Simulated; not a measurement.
# La6I6Ru2, LDA: a self-consistent calculation at fixed positions

Program: an electronic-structure code (development build), plane waves with its own PAW datasets. The cell is strained, with displaced atoms. It was generated, and needn't be a real material.

## Input

Lengths are in Å, energies in eV and positions fractional. Keys for the starting density, mixing and convergence are left out.

```yaml
crystal:
  lattice:
    - [9.15640309, -4.797e-05, -0.00413658]
    - [-2.232e-05, 4.26631493, 0.00203234]
    - [-0.7360847, 0.00583579, 12.2431087]
  atoms:
    - { symbol: La, position: [0.09030899, 0.23995217, 0.88979983] }
    - { symbol: La, position: [0.90503053, 0.7538773, 0.1090483] }
    - { symbol: La, position: [0.12090481, 0.25540886, 0.33599168] }
    - { symbol: La, position: [0.87444704, 0.7362801, 0.65975918] }
    - { symbol: La, position: [0.31306336, 0.74836683, 0.12337445] }
    - { symbol: La, position: [0.68001765, 0.25039592, 0.88092582] }
    - { symbol: I, position: [0.39509018, 0.74560172, 0.86505803] }
    - { symbol: I, position: [0.61000707, 0.25334378, 0.13869694] }
    - { symbol: I, position: [0.38132558, 0.7552647, 0.38408398] }
    - { symbol: I, position: [0.61550457, 0.25558479, 0.61706603] }
    - { symbol: I, position: [0.13202573, 0.26868146, 0.62061934] }
    - { symbol: I, position: [0.86003369, 0.77050416, 0.38311327] }
    - { symbol: Ru, position: [0.11670666, 0.24518907, 0.12620742] }
    - { symbol: Ru, position: [0.88581212, 0.7445021, 0.87429702] }
kpoints:
  mp_grid: { grid: [2, 4, 2], shift: [0.0, 0.5, 0.5] }
magnetization:
  spin_polarized: false
scf:
  occupations: { method: fermi_dirac }
  lower_state_search: "off"
hamiltonian:
  pseudopotentials: { kind: paw }
  xc: lda
basis:
  ecutwfc: 420
```

## Result

- Free energy: -92123.8761 eV per cell, -6580.2769 eV per atom (its zero depends on the PAW datasets)
- Energy extrapolated to zero smearing: -92123.7942 eV per cell
- Valence electrons: 200
- k-points at the start of the run: 8
- Spin: not polarised

Electrons near each atom are the smooth valence density's integral over a sphere (radii in Å: La 1.40, I 1.40, Ru 1.40). The spheres may overlap, only waves up to 11 Å⁻¹ are summed, and the values aren't ionic charges.

| Atom | Electrons |
|---|---|
| La 1 | 8.34 |
| La 2 | 8.33 |
| La 3 | 8.36 |
| La 4 | 8.33 |
| La 5 | 8.32 |
| La 6 | 8.29 |
| I 7 | 15.14 |
| I 8 | 15.14 |
| I 9 | 15.14 |
| I 10 | 15.14 |
| I 11 | 15.14 |
| I 12 | 15.14 |
| Ru 13 | 15.48 |
| Ru 14 | 15.43 |

Long-wave Fourier components of the smooth valence density, as its integral over the cell times exp(-iG·r), in electrons:

| h k l | d, Å | Re | Im |
|---|---|---|---|
| 0 0 1 | 12.243 | 14.7 | -0.20 |
| 1 0 0 | 9.140 | 17.3 | 0.78 |
| 1 0 -1 | 7.546 | 15.1 | -0.48 |
| 1 0 1 | 7.120 | -11.3 | -0.24 |
| 0 0 2 | 6.121 | -2.72 | -0.17 |
| 1 0 -2 | 5.234 | -1.08 | 1.34 |
| 1 0 2 | 4.949 | -0.01 | -0.10 |
| 2 0 0 | 4.570 | 4.47 | -0.59 |
| 2 0 -1 | 4.369 | 3.30 | -2.78 |
| 0 1 0 | 4.266 | -0.86 | -0.03 |
| 2 0 1 | 4.199 | 4.76 | 1.86 |
| 0 0 3 | 4.081 | -10.2 | 0.87 |
| 0 1 1 | 4.030 | 3.16 | -3.57 |
| 0 1 -1 | 4.027 | -2.78 | 3.16 |

This state isn't known to be the ground state.
